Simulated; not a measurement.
# Mn2V4O8, a composed functional: a self-consistent calculation at fixed positions

Program: an electronic-structure code (development build), plane waves with its own PAW datasets. The cell is a slab in vacuum. It was generated, and needn't be a real material.

## Input

Lengths are in Å, energies in eV and positions fractional. Keys for the starting density, mixing and convergence are left out.

```yaml
crystal:
  lattice:
    - [6.264996, 0.0, 0.0]
    - [3.224944, 5.243712, 0.0]
    - [0.0, 0.0, 20.97113002]
  atoms:
    - { symbol: Mn, position: [0.089425, 0.088407, 0.44097678] }
    - { symbol: Mn, position: [0.419652, 0.427746, 0.50955805] }
    - { symbol: V, position: [0.926364, 0.913057, 0.59468088] }
    - { symbol: V, position: [0.925315, 0.39363, 0.58587482] }
    - { symbol: V, position: [0.454436, 0.897824, 0.58797568] }
    - { symbol: V, position: [0.770036, 0.753763, 0.47164402] }
    - { symbol: O, position: [0.624856, 0.596419, 0.5366765] }
    - { symbol: O, position: [0.924591, 0.475519, 0.40676311] }
    - { symbol: O, position: [0.071549, 0.614498, 0.53238953] }
    - { symbol: O, position: [0.103741, 0.099829, 0.54364145] }
    - { symbol: O, position: [0.60356, 0.055512, 0.53831708] }
    - { symbol: O, position: [0.893488, 0.924695, 0.40867212] }
    - { symbol: O, position: [0.425592, 0.436392, 0.40531912] }
    - { symbol: O, position: [0.444953, 0.9319, 0.41188932] }
kpoints:
  mp_grid: { grid: [4, 4, 1], shift: [0.5, 0.0, 0.0] }
magnetization:
  spin_polarized: false
scf:
  occupations: { method: fermi_dirac, width: 0.0239 }
  lower_state_search: "off"
hamiltonian:
  pseudopotentials: { kind: paw }
  xc: { exchange: r2scan, correlation: pbe }
efield:
  axis: 3
  dipole_correction: true
  amplitude: 0.061
basis:
  ecutwfc: 500
```

## Result

- Free energy: -24005.0675 eV per cell, -1714.6477 eV per atom (its zero depends on the PAW datasets)
- Energy extrapolated to zero smearing: -24005.0590 eV per cell
- Valence electrons: 130
- k-points at the start of the run: 8
- Spin: not polarised

Electrons near each atom are the smooth valence density's integral over a sphere (radii in Å: Mn 1.40, V 1.40, O 0.95). The spheres may overlap, only waves up to 11 Å⁻¹ are summed, and the values aren't ionic charges.

| Atom | Electrons |
|---|---|
| Mn 1 | 14.07 |
| Mn 2 | 14.32 |
| V 3 | 11.86 |
| V 4 | 12.50 |
| V 5 | 12.28 |
| V 6 | 12.22 |
| O 7 | 5.77 |
| O 8 | 5.43 |
| O 9 | 5.72 |
| O 10 | 5.75 |
| O 11 | 5.73 |
| O 12 | 5.43 |
| O 13 | 5.23 |
| O 14 | 5.44 |

Long-wave Fourier components of the smooth valence density, as its integral over the cell times exp(-iG·r), in electrons:

| h k l | d, Å | Re | Im |
|---|---|---|---|
| 0 0 1 | 20.971 | -117 | 6.16 |
| 0 0 2 | 10.486 | 82.5 | -10.2 |
| 0 0 3 | 6.990 | -38.8 | 11.2 |
| 1 1 0 | 5.420 | -8.11 | -7.61 |
| 1 0 0 | 5.337 | 10.1 | 7.47 |
| 1 1 1 | 5.248 | 9.04 | 4.56 |
| 1 1 -1 | 5.248 | 5.38 | 7.40 |
| 0 1 0 | 5.244 | 9.23 | 7.23 |
| 0 0 4 | 5.243 | -0.75 | -9.96 |
| 1 0 1 | 5.172 | -11.2 | -5.44 |
| 1 0 -1 | 5.172 | -4.53 | -7.15 |
| 0 1 1 | 5.087 | -9.48 | -4.47 |
| 0 1 -1 | 5.087 | -4.44 | -8.01 |
| 1 1 2 | 4.815 | -7.26 | 0.84 |

This state isn't known to be the ground state.
